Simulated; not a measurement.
# NH3, PBE0: a self-consistent calculation at fixed positions

Program: an electronic-structure code (development build), plane waves with its own PAW datasets. The system is an isolated atom, molecule or cluster in a periodic box.

## Input

Lengths are in Å, energies in eV and positions fractional. Keys for the starting density, mixing and convergence are left out.

```yaml
crystal:
  lattice:
    - [11.634372, 0.0, 0.0]
    - [0.0, 10.856806, 0.0]
    - [0.0, 0.0, 11.683763]
  atoms:
    - { symbol: "N", position: [0.492698559, 0.525786617, 0.497845691] }
    - { symbol: H, position: [0.532883876, 0.480438297, 0.436217874] }
    - { symbol: H, position: [0.43806973, 0.469444366, 0.540896631] }
    - { symbol: H, position: [0.56193027, 0.530555634, 0.563782126] }
kpoints:
  mp_grid: { grid: [1, 1, 1], shift: [0, 0, 0] }
magnetization:
  spin_polarized: false
scf:
  occupations: { method: fermi_dirac }
hamiltonian:
  pseudopotentials: { kind: paw }
  xc: pbe0
basis:
  ecutwfc: 420
```

## Result

- Free energy: -432.4820 eV per cell, -108.1205 eV per atom (its zero depends on the PAW datasets)
- Valence electrons: 8
- k-points at the start of the run: 1
- Spin: not polarised

Electrons near each atom are the smooth valence density's integral over a sphere (radii in Å: N 1.02, H 0.66). The spheres may overlap, only waves up to 11 Å⁻¹ are summed, and the values aren't ionic charges.

| Atom | Electrons |
|---|---|
| N 1 | 5.38 |
| H 2 | 1.02 |
| H 3 | 0.97 |
| H 4 | 0.81 |

Long-wave Fourier components of the smooth valence density, as its integral over the cell times exp(-iG·r), in electrons:

| h k l | d, Å | Re | Im |
|---|---|---|---|
| 0 0 1 | 11.684 | -7.62 | 0.12 |
| 1 0 0 | 11.634 | -7.62 | -0.10 |
| 0 1 0 | 10.857 | -7.58 | 0.82 |
| 1 0 1 | 8.244 | 7.27 | 0.02 |
| 1 0 -1 | 8.244 | 7.27 | 0.21 |
| 0 1 1 | 7.953 | 7.20 | -0.91 |
| 0 1 -1 | 7.953 | 7.25 | -0.67 |
| 1 1 0 | 7.938 | 7.21 | -0.70 |
| 1 -1 0 | 7.938 | 7.25 | 0.88 |
| 1 1 1 | 6.566 | -6.86 | 0.70 |
| 1 1 -1 | 6.566 | -6.90 | 0.61 |
| 1 -1 1 | 6.566 | -6.94 | -0.74 |
| 1 -1 -1 | 6.566 | -6.89 | -0.99 |
| 0 0 2 | 5.842 | 6.60 | -0.22 |

This state isn't known to be the ground state.
